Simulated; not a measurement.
# Ba2WO6Fe, PBE +U: a self-consistent calculation at fixed positions

Program: an electronic-structure code (development build), plane waves with its own PAW datasets. The cell is strained, with displaced atoms. It was generated, and needn't be a real material.

## Input

Lengths are in Å, energies in eV and positions fractional. Keys for the starting density, mixing and convergence are left out.

```yaml
crystal:
  lattice:
    - [-0.000181, 3.972826, 4.038738]
    - [4.049863, -0.005319, 4.043876]
    - [4.144008, 4.072109, -0.099464]
  atoms:
    - { symbol: Ba, position: [0.241401, 0.284763, 0.255793] }
    - { symbol: Ba, position: [0.756481, 0.739215, 0.742418] }
    - { symbol: W, position: [0.977944, 0.031907, 0.989097], spin: 1.0 }
    - { symbol: O, position: [0.75864, 0.239477, 0.27895] }
    - { symbol: O, position: [0.22928, 0.803056, 0.206866] }
    - { symbol: O, position: [0.22203, 0.772502, 0.781631] }
    - { symbol: O, position: [0.751504, 0.228846, 0.777176] }
    - { symbol: O, position: [0.218059, 0.207697, 0.840952] }
    - { symbol: O, position: [0.732819, 0.777315, 0.228741] }
    - { symbol: Fe, position: [0.49795, 0.509618, 0.490474], spin: -4.0 }
kpoints:
  mp_grid: { grid: [4, 4, 4], shift: [0.5, 0.5, 0.0] }
magnetization:
  spin_polarized: true
scf:
  occupations: { method: gaussian, width: 0.1349 }
hamiltonian:
  pseudopotentials: { kind: paw }
  xc: pbe
  hubbard:
    projectors: all-electron-ortho-atomic
    sites:
      - { species: Fe, l: d, u_eff: 3.12 }
      - { species: W, l: d, u_eff: 2.45 }
basis:
  ecutwfc: 420
```

## Result

- Free energy: -30171.9031 eV per cell, -3017.1903 eV per atom (its zero depends on the PAW datasets)
- Energy extrapolated to zero smearing: -30171.9031 eV per cell
- Valence electrons: 86
- k-points at the start of the run: 32
- Spin: collinear
- Total spin moment of the cell: about -4.0 μB

Electrons near each atom are the smooth valence density's integral over a sphere (radii in Å: Ba 1.40, W 1.40, O 0.95, Fe 1.40). The spheres may overlap, only waves up to 11 Å⁻¹ are summed, and the values aren't ionic charges. The spin moments are the program's own, from other spheres that don't overlap.

| Atom | Electrons | Spin moment, μB |
|---|---|---|
| Ba 1 | 7.42 | 0.00 |
| Ba 2 | 7.41 | 0.00 |
| W 3 | 14.09 | -0.02 |
| O 4 | 5.72 | -0.06 |
| O 5 | 5.77 | -0.04 |
| O 6 | 5.74 | -0.03 |
| O 7 | 5.85 | -0.03 |
| O 8 | 5.87 | -0.02 |
| O 9 | 5.71 | -0.04 |
| Fe 10 | 15.36 | -3.30 |

Long-wave Fourier components of the smooth valence density, as its integral over the cell times exp(-iG·r), in electrons:

| h k l | d, Å | Re | Im |
|---|---|---|---|
| 0 0 1 | 4.813 | 2.30 | -1.03 |
| 0 1 0 | 4.668 | 0.67 | -1.10 |
| 1 1 1 | 4.660 | -2.06 | -0.19 |
| 1 0 0 | 4.658 | -0.42 | 1.43 |
| 0 1 1 | 4.095 | 22.2 | -0.41 |
| 1 1 0 | 4.089 | 22.4 | -2.64 |
| 1 0 1 | 4.023 | 21.5 | -0.37 |
| 1 0 -1 | 2.927 | 17.2 | -5.19 |
| 0 1 -1 | 2.905 | 17.7 | -3.09 |
| 1 1 2 | 2.903 | 15.2 | 1.71 |
| 1 2 1 | 2.862 | 14.9 | -1.88 |
| 1 -1 0 | 2.838 | 15.1 | 2.27 |
| 2 1 1 | 2.832 | 14.9 | -1.85 |
| 0 1 2 | 2.502 | 0.76 | -2.03 |

This state isn't known to be the ground state.
